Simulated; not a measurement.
# B3LiCa4N6, a composed functional: a self-consistent calculation at fixed positions

Program: an electronic-structure code (development build), plane waves with its own PAW datasets. The cell is a slab in vacuum. It was generated, and needn't be a real material.

## Input

Lengths are in Å, energies in eV and positions fractional. Keys for the starting density, mixing and convergence are left out.

```yaml
crystal:
  lattice:
    - [6.103108, 0.0, 0.0]
    - [-2.34654, 6.033638, 0.0]
    - [0.0, 0.0, 13.315228]
  atoms:
    - { symbol: B, position: [0.170348, 0.810094, 0.126385] }
    - { symbol: B, position: [0.925465, 0.066807, 0.323676] }
    - { symbol: B, position: [0.666388, 0.297934, 0.117078] }
    - { symbol: Li, position: [0.434035, 0.543117, 0.31618] }
    - { symbol: Ca, position: [0.178934, 0.324753, 0.129926] }
    - { symbol: Ca, position: [0.402147, 0.03382, 0.328363] }
    - { symbol: Ca, position: [0.965078, 0.565208, 0.321719] }
    - { symbol: Ca, position: [0.650635, 0.813117, 0.127366] }
    - { symbol: "N", position: [0.038866, 0.885008, 0.04883] }
    - { symbol: "N", position: [0.733505, 0.837558, 0.32109] }
    - { symbol: "N", position: [0.264979, 0.714282, 0.204204] }
    - { symbol: "N", position: [0.122868, 0.233625, 0.32033] }
    - { symbol: "N", position: [0.760312, 0.231527, 0.05522] }
    - { symbol: "N", position: [0.582149, 0.428338, 0.20132] }
kpoints:
  mp_grid: { grid: [3, 3, 1], shift: [0.5, 0.5, 0.0] }
magnetization:
  spin_polarized: false
scf:
  occupations: { method: fermi_dirac }
  lower_state_search: "off"
hamiltonian:
  pseudopotentials: { kind: paw }
  xc: { exchange: r2scan, correlation: pbesol }
basis:
  ecutwfc: 500
```

## Result

- Free energy: -10301.4514 eV per cell, -735.8180 eV per atom (its zero depends on the PAW datasets)
- Energy extrapolated to zero smearing: -10301.4424 eV per cell
- Valence electrons: 82
- k-points at the start of the run: 5
- Spin: not polarised

Electrons near each atom are the smooth valence density's integral over a sphere (radii in Å: B 1.15, Li 1.40, Ca 1.40, N 1.02). The spheres may overlap, only waves up to 11 Å⁻¹ are summed, and the values aren't ionic charges.

| Atom | Electrons |
|---|---|
| B 1 | 3.62 |
| B 2 | 4.03 |
| B 3 | 4.41 |
| Li 4 | 3.05 |
| Ca 5 | 8.37 |
| Ca 6 | 8.36 |
| Ca 7 | 8.44 |
| Ca 8 | 8.42 |
| N 9 | 4.77 |
| N 10 | 4.85 |
| N 11 | 5.08 |
| N 12 | 5.16 |
| N 13 | 5.24 |
| N 14 | 4.84 |

Long-wave Fourier components of the smooth valence density, as its integral over the cell times exp(-iG·r), in electrons:

| h k l | d, Å | Re | Im |
|---|---|---|---|
| 0 0 1 | 13.315 | 14.7 | -61.6 |
| 0 0 2 | 6.658 | -20.5 | -8.04 |
| 0 1 0 | 6.034 | 1.86 | 1.67 |
| 1 0 0 | 5.688 | 3.27 | -0.62 |
| 0 1 1 | 5.496 | 2.98 | 0.61 |
| 0 1 -1 | 5.496 | -2.02 | -2.40 |
| 1 0 1 | 5.231 | -1.84 | 3.23 |
| 1 0 -1 | 5.231 | 3.75 | 2.99 |
| 1 -1 0 | 5.181 | 1.36 | 2.88 |
| 1 -1 1 | 4.828 | 4.80 | 1.78 |
| 1 -1 -1 | 4.828 | -0.92 | 4.38 |
| 0 1 2 | 4.471 | 6.47 | -0.01 |
| 0 1 -2 | 4.471 | 6.53 | -7.32 |
| 0 0 3 | 4.438 | 11.5 | -8.26 |

This state isn't known to be the ground state.
